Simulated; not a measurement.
# Nb4H8, a composed functional +U: a self-consistent calculation at fixed positions

Program: an electronic-structure code (development build), plane waves with its own PAW datasets. The cell is strained, with displaced atoms. It was generated, and needn't be a real material.

## Input

Lengths are in Å, energies in eV and positions fractional. Keys for the starting density, mixing and convergence are left out.

```yaml
crystal:
  lattice:
    - [-2.154041, 4.510433, 2.261407]
    - [2.14635, -2.175198, 4.355088]
    - [2.297585, 2.326877, 0.000222]
  atoms:
    - { symbol: Nb, position: [0.953044, 0.990871, 0.070816] }
    - { symbol: Nb, position: [0.993635, 0.508573, 0.51861] }
    - { symbol: Nb, position: [0.510252, 0.746092, 0.699056] }
    - { symbol: Nb, position: [0.470096, 0.250539, 0.221785] }
    - { symbol: H, position: [0.109545, 0.192295, 0.436993] }
    - { symbol: H, position: [0.14552, 0.679313, 0.893828] }
    - { symbol: H, position: [0.619165, 0.951822, 0.194234] }
    - { symbol: H, position: [0.642002, 0.42385, 0.650796] }
    - { symbol: H, position: [0.353535, 0.561154, 0.369141] }
    - { symbol: H, position: [0.390241, 0.074405, 0.798903] }
    - { symbol: H, position: [0.847154, 0.319328, 0.093876] }
    - { symbol: H, position: [0.877152, 0.781613, 0.5357] }
kpoints:
  mp_grid: { grid: [4, 4, 6], shift: [0.0, 0.5, 0.5] }
magnetization:
  spin_polarized: false
scf:
  occupations: { method: fermi_dirac }
  lower_state_search: "off"
hamiltonian:
  pseudopotentials: { kind: paw }
  xc: { exchange: pbe, correlation: pbe }
  hubbard:
    projectors: all-electron-ortho-atomic
    sites: [{ species: Nb, l: d, u_eff: 1.57 }]
basis:
  ecutwfc: 420
```

## Result

- Free energy: -18329.5491 eV per cell, -1527.4624 eV per atom (its zero depends on the PAW datasets)
- Energy extrapolated to zero smearing: -18329.4794 eV per cell
- Valence electrons: 60
- k-points at the start of the run: 48
- Spin: not polarised

Electrons near each atom are the smooth valence density's integral over a sphere (radii in Å: Nb 1.40, H 0.66). The spheres may overlap, only waves up to 11 Å⁻¹ are summed, and the values aren't ionic charges.

| Atom | Electrons |
|---|---|
| Nb 1 | 11.66 |
| Nb 2 | 11.81 |
| Nb 3 | 11.71 |
| Nb 4 | 11.68 |
| H 5 | 0.78 |
| H 6 | 0.77 |
| H 7 | 0.83 |
| H 8 | 0.78 |
| H 9 | 0.81 |
| H 10 | 0.77 |
| H 11 | 0.76 |
| H 12 | 0.87 |

Eigenvalues of the Hubbard occupation matrices (for one spin):

- Nb 1 4d: 0.37 0.41 0.44 0.46 0.53
- Nb 2 4d: 0.40 0.41 0.42 0.50 0.53
- Nb 3 4d: 0.38 0.41 0.44 0.47 0.53
- Nb 4 4d: 0.39 0.41 0.42 0.48 0.53

Long-wave Fourier components of the smooth valence density, as its integral over the cell times exp(-iG·r), in electrons:

| h k l | d, Å | Re | Im |
|---|---|---|---|
| 0 1 0 | 5.249 | -0.53 | 1.00 |
| 1 0 0 | 5.148 | -0.30 | 2.26 |
| 1 -1 0 | 4.017 | 1.73 | 1.27 |
| 1 1 0 | 3.408 | -2.27 | 2.89 |
| 1 0 1 | 3.126 | -0.54 | -0.84 |
| 0 0 1 | 3.107 | -2.33 | -2.52 |
| 1 -1 1 | 2.753 | 0.42 | -5.21 |
| 0 1 1 | 2.727 | 0.09 | -6.81 |
| 0 2 0 | 2.625 | -0.20 | -0.45 |
| 0 1 -1 | 2.624 | 22.4 | 0.45 |
| 1 1 1 | 2.623 | 22.1 | 2.37 |
| 2 0 0 | 2.574 | 20.5 | 4.89 |
| 1 -2 0 | 2.509 | 21.3 | 2.21 |
| 2 -1 0 | 2.476 | -2.75 | 1.62 |

This state isn't known to be the ground state.
